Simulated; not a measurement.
# B4Bi4Sm2, PBE +U: a self-consistent calculation at fixed positions

Program: an electronic-structure code (development build), plane waves with its own PAW datasets. The cell is a known structure type with other elements put in, at an estimated volume. It was generated, and needn't be a real material.

## Input

Lengths are in Å, energies in eV and positions fractional. Keys for the starting density, mixing and convergence are left out.

```yaml
crystal:
  lattice:
    - [0.0, 5.30895861, 3.41732577]
    - [0.0, -5.30895861, 3.41732577]
    - [6.06413412, 0.0, -3.41732577]
  atoms:
    - { symbol: B, position: [0.699, 0.801, 0.25] }
    - { symbol: B, position: [0.051, 0.449, 0.25] }
    - { symbol: B, position: [0.301, 0.199, 0.75] }
    - { symbol: B, position: [0.949, 0.551, 0.75] }
    - { symbol: Bi, position: [0.74475, 0.49475, 0.9895] }
    - { symbol: Bi, position: [0.00525, 0.75525, 0.5105] }
    - { symbol: Bi, position: [0.25525, 0.50525, 0.0105] }
    - { symbol: Bi, position: [0.99475, 0.24475, 0.4895] }
    - { symbol: Sm, position: [0.375, 0.125, 0.25] }
    - { symbol: Sm, position: [0.625, 0.875, 0.75] }
kpoints:
  mp_grid: { grid: [4, 4, 3], shift: [0.0, 0.0, 0.5] }
magnetization:
  spin_polarized: true
scf:
  occupations: { method: fermi_dirac }
hamiltonian:
  pseudopotentials: { kind: paw }
  xc: pbe
  hubbard:
    projectors: all-electron-ortho-atomic
    sites: [{ species: Sm, l: f, u_eff: 5.86 }]
basis:
  ecutwfc: 420
```

## Result

- Free energy: -66688.6287 eV per cell, -6668.8629 eV per atom (its zero depends on the PAW datasets)
- Energy extrapolated to zero smearing: -66688.5459 eV per cell
- Valence electrons: 104
- k-points at the start of the run: 26 (the crystal's symmetry wasn't imposed)
- Spin: collinear
- Total spin moment of the cell: about 12.5 μB

Electrons near each atom are the smooth valence density's integral over a sphere (radii in Å: B 1.15, Bi 1.40, Sm 1.40). The spheres may overlap, only waves up to 11 Å⁻¹ are summed, and the values aren't ionic charges. The spin moments are the program's own, from other spheres that don't overlap.

| Atom | Electrons | Spin moment, μB |
|---|---|---|
| B 1 | 2.64 | 0.00 |
| B 2 | 2.64 | 0.00 |
| B 3 | 2.64 | 0.00 |
| B 4 | 2.64 | 0.00 |
| Bi 5 | 13.08 | 0.00 |
| Bi 6 | 13.08 | 0.00 |
| Bi 7 | 13.08 | 0.00 |
| Bi 8 | 13.08 | 0.00 |
| Sm 9 | 13.77 | 6.00 |
| Sm 10 | 13.77 | 6.00 |

Long-wave Fourier components of the smooth valence density, as its integral over the cell times exp(-iG·r), in electrons:

| h k l | d, Å | Re | Im |
|---|---|---|---|
| 0 1 0 | 5.193 | -7.95 | 0.00 |
| 0 1 -1 | 5.193 | -7.96 | 0.00 |
| 1 0 0 | 5.193 | 7.95 | 0.00 |
| 1 0 -1 | 5.193 | -7.95 | 0.00 |
| 1 -1 1 | 3.994 | -14.4 | 0.00 |
| 1 -1 -1 | 3.994 | 14.4 | 0.00 |
| 0 1 1 | 3.307 | -30.5 | 0.00 |
| 0 1 -2 | 3.307 | -30.5 | 0.00 |
| 1 0 1 | 3.307 | -30.5 | 0.00 |
| 1 0 -2 | 3.307 | 30.5 | 0.00 |
| 1 -2 0 | 3.042 | 1.17 | 0.00 |
| 1 -2 1 | 3.042 | -1.15 | 0.00 |
| 2 -1 0 | 3.042 | -1.17 | 0.00 |
| 2 -1 -1 | 3.042 | -1.15 | 0.00 |

This state isn't known to be the ground state. An open f shell has many self-consistent states, and a run often ends in a higher one.
